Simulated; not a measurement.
# Pt4Sb4Cd4, a composed functional: a self-consistent calculation at fixed positions

Program: an electronic-structure code (development build), plane waves with its own PAW datasets. The cell is a known structure type with other elements put in, at an estimated volume. It was generated, and needn't be a real material.

## Input

Lengths are in Å, energies in eV and positions fractional. Keys for the starting density, mixing and convergence are left out.

```yaml
crystal:
  lattice:
    - [6.922474, 0.0, 0.0]
    - [0.0, 6.922474, 0.0]
    - [0.0, 0.0, 6.922474]
  atoms:
    - { symbol: Pt, position: [0.0, 0.0, 0.0] }
    - { symbol: Pt, position: [0.5, 0.0, 0.5] }
    - { symbol: Pt, position: [0.5, 0.5, 0.0] }
    - { symbol: Pt, position: [0.0, 0.5, 0.5] }
    - { symbol: Sb, position: [0.374, 0.374, 0.374] }
    - { symbol: Sb, position: [0.126, 0.626, 0.874] }
    - { symbol: Sb, position: [0.874, 0.126, 0.626] }
    - { symbol: Sb, position: [0.626, 0.874, 0.126] }
    - { symbol: Cd, position: [0.62, 0.62, 0.62] }
    - { symbol: Cd, position: [0.88, 0.38, 0.12] }
    - { symbol: Cd, position: [0.12, 0.88, 0.38] }
    - { symbol: Cd, position: [0.38, 0.12, 0.88] }
kpoints:
  mp_grid: { grid: [3, 3, 3], shift: [0.5, 0.5, 0.5] }
magnetization:
  spin_polarized: false
scf:
  occupations: { method: fermi_dirac }
  lower_state_search: "off"
hamiltonian:
  pseudopotentials: { kind: paw }
  xc: { exchange: rpw86, correlation: pbe }
basis:
  ecutwfc: 420
```

## Result

- Free energy: -109752.2936 eV per cell, -9146.0245 eV per atom (its zero depends on the PAW datasets)
- Energy extrapolated to zero smearing: -109752.1232 eV per cell
- Valence electrons: 212
- k-points at the start of the run: 4
- Spin: not polarised

Electrons near each atom are the smooth valence density's integral over a sphere (radii in Å: Pt 1.40, Sb 1.40, Cd 1.40). The spheres may overlap, only waves up to 11 Å⁻¹ are summed, and the values aren't ionic charges.

| Atom | Electrons |
|---|---|
| Pt 1 | 16.81 |
| Pt 2 | 16.81 |
| Pt 3 | 16.81 |
| Pt 4 | 16.81 |
| Sb 5 | 12.93 |
| Sb 6 | 12.93 |
| Sb 7 | 12.93 |
| Sb 8 | 12.93 |
| Cd 9 | 18.66 |
| Cd 10 | 18.66 |
| Cd 11 | 18.66 |
| Cd 12 | 18.66 |

Long-wave Fourier components of the smooth valence density, as its integral over the cell times exp(-iG·r), in electrons:

| h k l | d, Å | Re | Im |
|---|---|---|---|
| 0 1 1 | 4.895 | 0.00 | -10.0 |
| 0 1 -1 | 4.895 | 0.00 | -10.0 |
| 1 0 1 | 4.895 | 0.00 | -10.0 |
| 1 0 -1 | 4.895 | 0.00 | 10.0 |
| 1 1 0 | 4.895 | 0.00 | -10.0 |
| 1 -1 0 | 4.895 | 0.00 | -10.0 |
| 1 1 1 | 3.997 | 14.4 | -4.62 |
| 1 1 -1 | 3.997 | 14.4 | 4.62 |
| 1 -1 1 | 3.997 | 14.4 | 4.62 |
| 1 -1 -1 | 3.997 | 14.4 | -4.62 |
| 0 0 2 | 3.461 | 52.2 | 0.00 |
| 0 2 0 | 3.461 | 52.2 | 0.00 |
| 2 0 0 | 3.461 | 52.2 | 0.00 |
| 0 1 2 | 3.096 | 0.00 | 14.6 |

This state isn't known to be the ground state.
